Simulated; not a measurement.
# Y2Ga2Au2, PBE0: a self-consistent calculation at fixed positions

Program: an electronic-structure code (development build), plane waves with its own PAW datasets. The cell is a known structure type with other elements put in, at an estimated volume. It was generated, and needn't be a real material.

## Input

Lengths are in Å, energies in eV and positions fractional. Keys for the starting density, mixing and convergence are left out.

```yaml
crystal:
  lattice:
    - [2.206824, 3.82233, 0.0]
    - [-2.206824, 3.82233, 0.0]
    - [0.0, 0.0, 7.204509]
  atoms:
    - { symbol: "Y", position: [0.0, 0.0, 0.02326] }
    - { symbol: "Y", position: [0.0, 0.0, 0.52326] }
    - { symbol: Ga, position: [0.6667, 0.6666, 0.8014] }
    - { symbol: Ga, position: [0.3334, 0.3333, 0.3014] }
    - { symbol: Au, position: [0.6667, 0.6666, 0.22] }
    - { symbol: Au, position: [0.3334, 0.3333, 0.72] }
kpoints:
  mp_grid: { grid: [3, 3, 2], shift: [0, 0, 0] }
magnetization:
  spin_polarized: false
scf:
  occupations: { method: fermi_dirac }
hamiltonian:
  pseudopotentials: { kind: paw }
  xc: pbe0
basis:
  ecutwfc: 420
```

## Result

The hybrid ran on the mesh above. Its free energy and density were then corrected to a 5×5×3 mesh, by adding the change that a PBE run showed between the two meshes.

- Free energy: -41572.2370 eV per cell, -6928.7062 eV per atom (its zero depends on the PAW datasets)
- Valence electrons: 86
- k-points at the start of the run: 8
- Spin: not polarised

Electrons near each atom are the smooth valence density's integral over a sphere (radii in Å: Y 1.40, Ga 1.40, Au 1.40). The spheres may overlap, only waves up to 11 Å⁻¹ are summed, and the values aren't ionic charges.

| Atom | Electrons |
|---|---|
| Y 1 | 8.85 |
| Y 2 | 8.85 |
| Ga 3 | 12.21 |
| Ga 4 | 12.21 |
| Au 5 | 18.10 |
| Au 6 | 18.10 |

Long-wave Fourier components of the smooth valence density, as its integral over the cell times exp(-iG·r), in electrons:

| h k l | d, Å | Re | Im |
|---|---|---|---|
| 1 0 0 | 3.822 | -11.0 | 0.01 |
| 0 1 0 | 3.822 | -11.0 | -0.01 |
| 1 1 0 | 3.822 | -11.0 | 0.00 |
| 0 0 2 | 3.602 | -29.0 | -1.60 |
| 1 0 1 | 3.377 | 6.06 | 9.52 |
| 1 0 -1 | 3.377 | -6.05 | 9.52 |
| 0 1 1 | 3.377 | 6.05 | 9.52 |
| 0 1 -1 | 3.377 | -6.06 | 9.52 |
| 1 1 1 | 3.377 | -6.06 | -9.52 |
| 1 1 -1 | 3.377 | 6.06 | -9.52 |
| 0 1 2 | 2.622 | 24.6 | -3.83 |
| 0 1 -2 | 2.622 | 24.5 | 3.84 |
| 1 0 2 | 2.622 | 24.5 | -3.84 |
| 1 0 -2 | 2.622 | 24.6 | 3.83 |

This state isn't known to be the ground state.
